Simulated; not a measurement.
# PbSi, PBE with spin-orbit coupling: a self-consistent calculation at fixed positions

Program: an electronic-structure code (development build), plane waves with its own PAW datasets. The cell is a known structure type with other elements put in, then strained and with its atoms displaced. It was generated, and needn't be a real material.

## Input

Lengths are in Å, energies in eV and positions fractional. Keys for the starting density, mixing and convergence are left out.

```yaml
crystal:
  lattice:
    - [-0.014222, 2.818242, 2.856157]
    - [2.853181, -0.024376, 2.866311]
    - [2.877989, 2.853203, -0.049184]
  atoms:
    - { symbol: Pb, position: [0.992553, 0.966594, 0.961058] }
    - { symbol: Si, position: [0.483527, 0.518859, 0.531282] }
kpoints:
  mp_grid: { grid: [5, 5, 5], shift: [0.0, 0.0, 0.0] }
magnetization:
  noncollinear: true
  spin_orbit: true
scf:
  occupations: { method: fermi_dirac }
hamiltonian:
  pseudopotentials: { kind: paw_fr }
  xc: pbe
basis:
  ecutwfc: 420
```

## Result

- Free energy: -12579.4566 eV per cell, -6289.7283 eV per atom (its zero depends on the PAW datasets)
- Energy extrapolated to zero smearing: -12579.4359 eV per cell
- Valence electrons: 18
- k-points at the start of the run: 63
- Spin: spinor wavefunctions, with every site's spin moment under 0.01 μB

Electrons near each atom are the smooth valence density's integral over a sphere (radii in Å: Pb 1.40, Si 1.40). The spheres may overlap, only waves up to 11 Å⁻¹ are summed, and the values aren't ionic charges.

| Atom | Electrons |
|---|---|
| Pb 1 | 12.19 |
| Si 2 | 3.17 |

Long-wave Fourier components of the smooth valence density, as its integral over the cell times exp(-iG·r), in electrons:

| h k l | d, Å | Re | Im |
|---|---|---|---|
| 0 0 1 | 3.354 | 6.73 | 2.29 |
| 0 1 0 | 3.316 | 6.73 | 1.88 |
| 1 0 0 | 3.300 | 6.88 | 0.25 |
| 1 1 1 | 3.279 | 5.88 | 4.21 |
| 1 1 0 | 2.885 | 7.86 | 1.81 |
| 0 1 1 | 2.873 | 7.27 | 2.84 |
| 1 0 1 | 2.847 | 7.65 | 1.95 |
| 1 0 -1 | 2.050 | 4.36 | -0.85 |
| 0 1 -1 | 2.048 | 4.47 | -0.15 |
| 1 1 2 | 2.026 | 3.21 | 2.91 |
| 1 2 1 | 2.022 | 3.31 | 2.80 |
| 1 -1 0 | 2.019 | 4.23 | -0.69 |
| 2 1 1 | 2.006 | 3.67 | 2.21 |
| 1 1 -1 | 1.754 | 3.41 | -0.03 |

This state isn't known to be the ground state.
